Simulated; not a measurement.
# SmMg2Si2, PBE: a self-consistent calculation at fixed positions

Program: an electronic-structure code (development build), plane waves with its own PAW datasets. The cell is a known structure type with other elements put in, then strained and with its atoms displaced. It was generated, and needn't be a real material.

## Input

Lengths are in Å, energies in eV and positions fractional. Keys for the starting density, mixing and convergence are left out.

```yaml
crystal:
  lattice:
    - [-0.001958, 4.205459, 0.008435]
    - [4.207224, -0.001958, -0.001736]
    - [2.104713, 2.091646, -5.025353]
  atoms:
    - { symbol: Sm, position: [0.991896, 0.01538, 0.005395] }
    - { symbol: Mg, position: [0.762716, 0.247241, 0.51726] }
    - { symbol: Mg, position: [0.232701, 0.773976, 0.490469] }
    - { symbol: Si, position: [0.377623, 0.366813, 0.251019] }
    - { symbol: Si, position: [0.620399, 0.605899, 0.763195] }
kpoints:
  mp_grid: { grid: [5, 5, 4], shift: [0.0, 0.5, 0.5] }
magnetization:
  spin_polarized: false
scf:
  occupations: { method: fermi_dirac }
  lower_state_search: "off"
hamiltonian:
  pseudopotentials: { kind: paw }
  xc: pbe
basis:
  ecutwfc: 420
```

## Result

- Free energy: -13359.8990 eV per cell, -2671.9798 eV per atom (its zero depends on the PAW datasets)
- Energy extrapolated to zero smearing: -13359.4986 eV per cell
- Valence electrons: 44
- k-points at the start of the run: 50
- Spin: not polarised

Electrons near each atom are the smooth valence density's integral over a sphere (radii in Å: Sm 1.40, Mg 1.40, Si 1.40). The spheres may overlap, only waves up to 11 Å⁻¹ are summed, and the values aren't ionic charges.

| Atom | Electrons |
|---|---|
| Sm 1 | 13.74 |
| Mg 2 | 9.52 |
| Mg 3 | 9.52 |
| Si 4 | 3.60 |
| Si 5 | 3.57 |

Long-wave Fourier components of the smooth valence density, as its integral over the cell times exp(-iG·r), in electrons:

| h k l | d, Å | Re | Im |
|---|---|---|---|
| 0 0 1 | 5.029 | -4.52 | -0.01 |
| 1 0 0 | 3.885 | 9.41 | 0.56 |
| 0 1 1 | 3.882 | 7.86 | -1.53 |
| 0 1 0 | 3.880 | 9.16 | -1.39 |
| 1 0 1 | 3.874 | 5.08 | 0.33 |
| 1 -1 0 | 2.976 | -3.33 | -0.05 |
| 1 1 1 | 2.973 | -3.44 | 0.51 |
| 1 0 -1 | 2.627 | 8.38 | 0.68 |
| 0 1 2 | 2.623 | 7.32 | -1.08 |
| 0 1 -1 | 2.621 | 6.23 | -0.22 |
| 1 0 2 | 2.616 | 11.9 | -0.33 |
| 1 -1 -1 | 2.565 | 20.2 | 2.70 |
| 1 1 0 | 2.562 | 20.5 | -1.02 |
| 1 -1 1 | 2.557 | 19.9 | 1.54 |

This state isn't known to be the ground state.
